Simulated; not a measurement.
# Lu2Cs2Se6Zn2, a composed functional: a self-consistent calculation at fixed positions

Program: an electronic-structure code (development build), plane waves with its own PAW datasets. The cell is a known structure type with other elements put in, then strained and with its atoms displaced. It was generated, and needn't be a real material.

## Input

Lengths are in Å, energies in eV and positions fractional. Keys for the starting density, mixing and convergence are left out.

```yaml
crystal:
  lattice:
    - [4.185654, 0.087022, -0.022053]
    - [1.925657, -7.807904, -0.029717]
    - [0.058164, -0.025661, -10.968328]
  atoms:
    - { symbol: Lu, position: [0.976726, 0.039344, 0.994004] }
    - { symbol: Lu, position: [0.920045, 0.000455, 0.495415] }
    - { symbol: Cs, position: [0.815339, 0.520946, 0.764493] }
    - { symbol: Cs, position: [0.206181, 0.478311, 0.269086] }
    - { symbol: Se, position: [0.40226, 0.255032, 0.954821] }
    - { symbol: Se, position: [0.622664, 0.779332, 0.441976] }
    - { symbol: Se, position: [0.656814, 0.745349, 0.059306] }
    - { symbol: Se, position: [0.297265, 0.241815, 0.550149] }
    - { symbol: Se, position: [0.026453, 0.90936, 0.739819] }
    - { symbol: Se, position: [0.926751, 0.115825, 0.290336] }
    - { symbol: Zn, position: [0.426422, 0.097652, 0.758228] }
    - { symbol: Zn, position: [0.495341, 0.928542, 0.252427] }
kpoints:
  mp_grid: { grid: [5, 3, 2], shift: [0.0, 0.0, 0.0] }
magnetization:
  spin_polarized: false
scf:
  occupations: { method: fermi_dirac }
  lower_state_search: "off"
hamiltonian:
  pseudopotentials: { kind: paw }
  xc: { exchange: { slater: 0.22, rpw86: 0.78 }, correlation: pbe }
basis:
  ecutwfc: 420
```

## Result

- Free energy: -80217.8501 eV per cell, -6684.8208 eV per atom (its zero depends on the PAW datasets)
- Energy extrapolated to zero smearing: -80217.8500 eV per cell
- Valence electrons: 188
- k-points at the start of the run: 16
- Spin: not polarised

Electrons near each atom are the smooth valence density's integral over a sphere (radii in Å: Lu 1.40, Cs 1.40, Se 1.40, Zn 1.40). The spheres may overlap, only waves up to 11 Å⁻¹ are summed, and the values aren't ionic charges.

| Atom | Electrons |
|---|---|
| Lu 1 | 22.72 |
| Lu 2 | 23.08 |
| Cs 3 | 6.67 |
| Cs 4 | 6.69 |
| Se 5 | 15.13 |
| Se 6 | 15.21 |
| Se 7 | 14.92 |
| Se 8 | 15.05 |
| Se 9 | 15.09 |
| Se 10 | 15.22 |
| Zn 11 | 11.26 |
| Zn 12 | 11.25 |

Long-wave Fourier components of the smooth valence density, as its integral over the cell times exp(-iG·r), in electrons:

| h k l | d, Å | Re | Im |
|---|---|---|---|
| 0 0 1 | 10.968 | -4.70 | -1.38 |
| 0 1 0 | 7.846 | 76.8 | -9.41 |
| 0 1 1 | 6.397 | 3.43 | -3.24 |
| 0 1 -1 | 6.366 | -19.0 | -3.79 |
| 0 0 2 | 5.484 | 28.3 | 11.0 |
| 0 1 2 | 4.505 | 21.0 | 0.93 |
| 0 1 -2 | 4.484 | 9.64 | -11.7 |
| 1 0 0 | 4.085 | 15.4 | 11.2 |
| 1 1 0 | 4.000 | -1.71 | 5.49 |
| 0 2 0 | 3.923 | 11.6 | -8.58 |
| 1 0 1 | 3.839 | 9.77 | 3.85 |
| 1 0 -1 | 3.816 | -22.1 | -6.06 |
| 1 1 1 | 3.772 | -11.7 | -3.88 |
| 1 1 -1 | 3.744 | 17.7 | -4.38 |

This state isn't known to be the ground state.
